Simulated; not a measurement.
# Hg2MnO3, PBE +U: a self-consistent calculation at fixed positions

Program: an electronic-structure code (development build), plane waves with its own PAW datasets. The cell is a known structure type with other elements put in, at an estimated volume. It was generated, and needn't be a real material.

## Input

Lengths are in Å, energies in eV and positions fractional. Keys for the starting density, mixing and convergence are left out.

```yaml
crystal:
  lattice:
    - [0.0, 0.0, 3.58051]
    - [0.0, -3.80806, 0.0]
    - [6.223098, 1.90403, -1.790255]
  atoms:
    - { symbol: Hg, position: [0.3539, 0.3539, 0.7078] }
    - { symbol: Hg, position: [0.6461, 0.6461, 0.2922] }
    - { symbol: Mn, position: [0.0, 0.0, 0.0] }
    - { symbol: O, position: [0.0, 0.5, 0.0] }
    - { symbol: O, position: [0.1519, 0.1519, 0.3038] }
    - { symbol: O, position: [0.8481, 0.8481, 0.6962] }
kpoints:
  mp_grid: { grid: [5, 5, 3], shift: [0.5, 0.0, 0.0] }
magnetization:
  spin_polarized: true
  magnetic_field: 144.23
scf:
  occupations: { method: fermi_dirac }
hamiltonian:
  pseudopotentials: { kind: paw }
  xc: pbe
  hubbard:
    projectors: all-electron-ortho-atomic
    sites: [{ species: Mn, l: d, u_eff: 2.36 }]
basis:
  ecutwfc: 420
```

## Result

- Free energy: -33222.5889 eV per cell, -5537.0981 eV per atom (its zero depends on the PAW datasets)
- Energy extrapolated to zero smearing: -33222.5674 eV per cell
- Valence electrons: 73
- k-points at the start of the run: 38
- Spin: collinear
- Total spin moment of the cell: about 3.9 μB

Electrons near each atom are the smooth valence density's integral over a sphere (radii in Å: Hg 1.40, Mn 1.40, O 0.95). The spheres may overlap, only waves up to 11 Å⁻¹ are summed, and the values aren't ionic charges. The spin moments are the program's own, from other spheres that don't overlap.

| Atom | Electrons | Spin moment, μB |
|---|---|---|
| Hg 1 | 18.37 | 0.02 |
| Hg 2 | 18.37 | 0.02 |
| Mn 3 | 15.17 | 3.16 |
| O 4 | 5.67 | 0.00 |
| O 5 | 5.54 | 0.01 |
| O 6 | 5.54 | 0.01 |

Eigenvalues of the Hubbard occupation matrices (spin up; spin down):

- Mn 3 3d: 0.55 0.94 0.98 1.00 1.00; 0.08 0.11 0.12 0.20 0.27

Long-wave Fourier components of the smooth valence density, as its integral over the cell times exp(-iG·r), in electrons:

| h k l | d, Å | Re | Im |
|---|---|---|---|
| 0 0 1 | 6.223 | 6.04 | 0.00 |
| 0 1 0 | 3.641 | -5.30 | 0.00 |
| 0 1 -1 | 3.641 | -5.30 | 0.00 |
| 1 0 0 | 3.441 | 4.66 | 0.00 |
| 1 0 -1 | 3.441 | 4.66 | 0.00 |
| 0 0 2 | 3.111 | -14.4 | 0.00 |
| 0 1 1 | 2.805 | 19.2 | 0.00 |
| 0 1 -2 | 2.805 | 19.2 | 0.00 |
| 1 0 1 | 2.711 | 27.0 | 0.00 |
| 1 0 -2 | 2.711 | 27.0 | 0.00 |
| 1 1 -1 | 2.608 | 35.4 | 0.00 |
| 1 -1 0 | 2.608 | 35.4 | 0.00 |
| 1 1 0 | 2.406 | -2.59 | 0.00 |
| 1 -1 1 | 2.406 | -2.59 | 0.00 |

This state isn't known to be the ground state.
